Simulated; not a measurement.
# Ta2I4O2, PBE: a self-consistent calculation at fixed positions

Program: an electronic-structure code (development build), plane waves with its own PAW datasets. The cell is strained, with displaced atoms. It was generated, and needn't be a real material.

## Input

Lengths are in Å, energies in eV and positions fractional. Keys for the starting density, mixing and convergence are left out.

```yaml
crystal:
  lattice:
    - [0.035621, 3.980135, -0.097756]
    - [7.65266, -1.919499, -0.007267]
    - [2.032841, 0.200451, -6.877726]
  atoms:
    - { symbol: Ta, position: [0.052255, 3.0e-06, 0.720442] }
    - { symbol: Ta, position: [0.019576, 0.993791, 0.294276] }
    - { symbol: I, position: [0.113736, 0.272716, 0.921788] }
    - { symbol: I, position: [0.913574, 0.767643, 0.071824] }
    - { symbol: I, position: [0.14983, 0.311933, 0.405709] }
    - { symbol: I, position: [0.856717, 0.698575, 0.586962] }
    - { symbol: O, position: [0.506194, 0.9864, 0.715733] }
    - { symbol: O, position: [0.520027, 0.012115, 0.299447] }
kpoints:
  mp_grid: { grid: [5, 3, 3], shift: [0.0, 0.5, 0.5] }
magnetization:
  spin_polarized: false
scf:
  occupations: { method: fermi_dirac }
  lower_state_search: "off"
hamiltonian:
  pseudopotentials: { kind: paw }
  xc: pbe
basis:
  ecutwfc: 420
```

## Result

- Free energy: -51055.5455 eV per cell, -6381.9432 eV per atom (its zero depends on the PAW datasets)
- Energy extrapolated to zero smearing: -51055.5433 eV per cell
- Valence electrons: 106
- k-points at the start of the run: 23
- Spin: not polarised

Electrons near each atom are the smooth valence density's integral over a sphere (radii in Å: Ta 1.40, I 1.40, O 0.95). The spheres may overlap, only waves up to 11 Å⁻¹ are summed, and the values aren't ionic charges.

| Atom | Electrons |
|---|---|
| Ta 1 | 11.55 |
| Ta 2 | 11.43 |
| I 3 | 15.15 |
| I 4 | 15.27 |
| I 5 | 15.18 |
| I 6 | 15.23 |
| O 7 | 5.74 |
| O 8 | 5.70 |

Long-wave Fourier components of the smooth valence density, as the integral over the cell of the density times exp(-iG·r), in electrons:

| h k l | d, Å | Re | Im |
|---|---|---|---|
| 0 1 0 | 7.340 | 22.9 | 0.84 |
| 0 0 1 | 6.856 | -6.60 | 0.33 |
| 0 1 1 | 5.944 | -1.68 | -1.04 |
| 0 1 -1 | 4.412 | 2.25 | 0.21 |
| 1 0 0 | 3.840 | 40.0 | -4.85 |
| 1 -1 0 | 3.835 | 32.7 | -2.45 |
| 0 2 1 | 3.715 | -4.63 | 4.10 |
| 0 2 0 | 3.670 | -15.1 | 7.87 |
| 1 0 1 | 3.545 | 2.09 | -1.35 |
| 0 1 2 | 3.522 | 12.9 | 0.34 |
| 0 0 2 | 3.428 | 1.26 | 3.01 |
| 1 -1 -1 | 3.386 | -2.22 | 1.42 |
| 1 -1 1 | 3.309 | 3.19 | 0.55 |
| 1 0 -1 | 3.185 | 5.24 | -0.18 |

This state isn't known to be the ground state.
